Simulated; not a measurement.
# TmPd2Si2, PBE: a self-consistent calculation at fixed positions

Program: an electronic-structure code (development build), plane waves with its own PAW datasets. The cell is strained, with displaced atoms. It was generated, and needn't be a real material.

## Input

Lengths are in Å, energies in eV and positions fractional. Keys for the starting density, mixing and convergence are left out.

```yaml
crystal:
  lattice:
    - [0.013976, 4.117439, -0.01071]
    - [4.072815, 0.013976, -0.003609]
    - [2.047747, 2.07862, -4.911573]
  atoms:
    - { symbol: Tm, position: [0.980524, 0.993524, 0.041198] }
    - { symbol: Pd, position: [0.751973, 0.306778, 0.472448] }
    - { symbol: Pd, position: [0.28412, 0.800238, 0.463298] }
    - { symbol: Si, position: [0.386395, 0.414213, 0.222615] }
    - { symbol: Si, position: [0.612456, 0.574445, 0.820174] }
kpoints:
  mp_grid: { grid: [5, 5, 4], shift: [0.0, 0.5, 0.5] }
magnetization:
  spin_polarized: false
scf:
  occupations: { method: fermi_dirac }
  lower_state_search: "off"
hamiltonian:
  pseudopotentials: { kind: paw }
  xc: pbe
basis:
  ecutwfc: 420
```

## Result

- Free energy: -28131.4610 eV per cell, -5626.2922 eV per atom (its zero depends on the PAW datasets)
- Energy extrapolated to zero smearing: -28131.2547 eV per cell
- Valence electrons: 67
- k-points at the start of the run: 50
- Spin: not polarised

Electrons near each atom are the smooth valence density's integral over a sphere (radii in Å: Tm 1.40, Pd 1.40, Si 1.40). The spheres may overlap, only waves up to 11 Å⁻¹ are summed, and the values aren't ionic charges.

| Atom | Electrons |
|---|---|
| Tm 1 | 20.94 |
| Pd 2 | 17.55 |
| Pd 3 | 17.56 |
| Si 4 | 4.30 |
| Si 5 | 3.74 |

Long-wave Fourier components of the smooth valence density, as its integral over the cell times exp(-iG·r), in electrons:

| h k l | d, Å | Re | Im |
|---|---|---|---|
| 0 0 1 | 4.904 | -9.25 | -11.3 |
| 1 0 1 | 3.804 | 16.4 | -1.82 |
| 1 0 0 | 3.789 | 12.0 | 2.48 |
| 0 1 1 | 3.764 | 15.9 | -3.75 |
| 0 1 0 | 3.759 | 13.9 | 0.79 |
| 1 1 1 | 2.905 | -4.58 | 3.90 |
| 1 -1 0 | 2.886 | -4.58 | -3.78 |
| 1 0 2 | 2.567 | 12.5 | -5.79 |
| 1 0 -1 | 2.554 | 16.0 | 4.51 |
| 0 1 2 | 2.552 | 11.4 | -6.72 |
| 0 1 -1 | 2.547 | 13.5 | 4.30 |
| 1 1 2 | 2.505 | 33.2 | -5.86 |
| 1 1 0 | 2.494 | 31.8 | -6.20 |
| 1 -1 1 | 2.490 | 32.0 | 5.47 |

This state isn't known to be the ground state.
